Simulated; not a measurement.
# Ba2Zn2S2O2Se, a composed functional: a self-consistent calculation at fixed positions

Program: an electronic-structure code (development build), plane waves with its own PAW datasets. The cell is a crystal's, with a point defect. It was generated, and needn't be a real material.

## Input

Lengths are in Å, energies in eV and positions fractional. Keys for the starting density, mixing and convergence are left out.

```yaml
crystal:
  lattice:
    - [4.140072, -3.8e-05, -0.004911]
    - [2.070098, -6.706909, 0.004591]
    - [0.007583, 0.006707, -6.375811]
  atoms:
    - { symbol: Ba, position: [0.366533, 0.254235, 0.743572] }
    - { symbol: Ba, position: [0.626308, 0.791421, 0.236955] }
    - { symbol: Zn, position: [0.121407, 0.787579, 0.756941] }
    - { symbol: Zn, position: [0.939984, 0.18864, 0.256927] }
    - { symbol: S, position: [0.647093, 0.604371, 0.72251] }
    - { symbol: S, position: [0.275598, 0.411449, 0.244011] }
    - { symbol: O, position: [0.047381, 0.965752, 0.962004] }
    - { symbol: O, position: [0.022414, 0.987267, 0.480429] }
    - { symbol: Se, position: [0.689877, 0.409922, 0.052258] }
kpoints:
  mp_grid: { grid: [5, 3, 3], shift: [0.0, 0.5, 0.5] }
magnetization:
  spin_polarized: false
scf:
  occupations: { method: methfessel_paxton, width: 0.0144 }
  lower_state_search: "off"
hamiltonian:
  pseudopotentials: { kind: paw }
  xc:
    exchange: { pbe: { weight: 1.0, kappa: 0.655, mu: 0.1938 } }
    correlation: pbe
basis:
  ecutwfc: 420
```

## Result

- Free energy: -26831.5212 eV per cell, -2981.2801 eV per atom (its zero depends on the PAW datasets)
- Energy extrapolated to zero smearing: -26831.5212 eV per cell
- Valence electrons: 84
- k-points at the start of the run: 23
- Spin: not polarised

Electrons near each atom are the smooth valence density's integral over a sphere (radii in Å: Ba 1.40, Zn 1.40, S 1.32, O 0.95, Se 1.40). The spheres may overlap, only waves up to 11 Å⁻¹ are summed, and the values aren't ionic charges.

| Atom | Electrons |
|---|---|
| Ba 1 | 7.42 |
| Ba 2 | 7.39 |
| Zn 3 | 11.86 |
| Zn 4 | 11.86 |
| S 5 | 5.46 |
| S 6 | 5.59 |
| O 7 | 5.62 |
| O 8 | 5.55 |
| Se 9 | 15.83 |

Long-wave Fourier components of the smooth valence density, as its integral over the cell times exp(-iG·r), in electrons:

| h k l | d, Å | Re | Im |
|---|---|---|---|
| 0 1 0 | 6.707 | -0.92 | -5.43 |
| 0 0 1 | 6.376 | 13.2 | -4.07 |
| 0 1 -1 | 4.626 | 4.23 | -6.49 |
| 0 1 1 | 4.616 | -24.9 | -3.72 |
| 1 1 0 | 3.956 | 25.5 | -9.29 |
| 1 0 0 | 3.956 | 11.2 | 5.64 |
| 1 0 1 | 3.366 | 9.45 | 7.74 |
| 1 1 1 | 3.364 | -3.54 | -5.04 |
| 1 1 -1 | 3.359 | 21.0 | -6.41 |
| 1 0 -1 | 3.357 | -17.8 | 10.3 |
| 0 2 0 | 3.353 | -5.72 | 13.2 |
| 0 0 2 | 3.188 | -12.7 | -4.28 |
| 1 2 0 | 3.038 | -0.83 | 1.22 |
| 1 -1 0 | 3.038 | 11.1 | -10.9 |

This state isn't known to be the ground state.
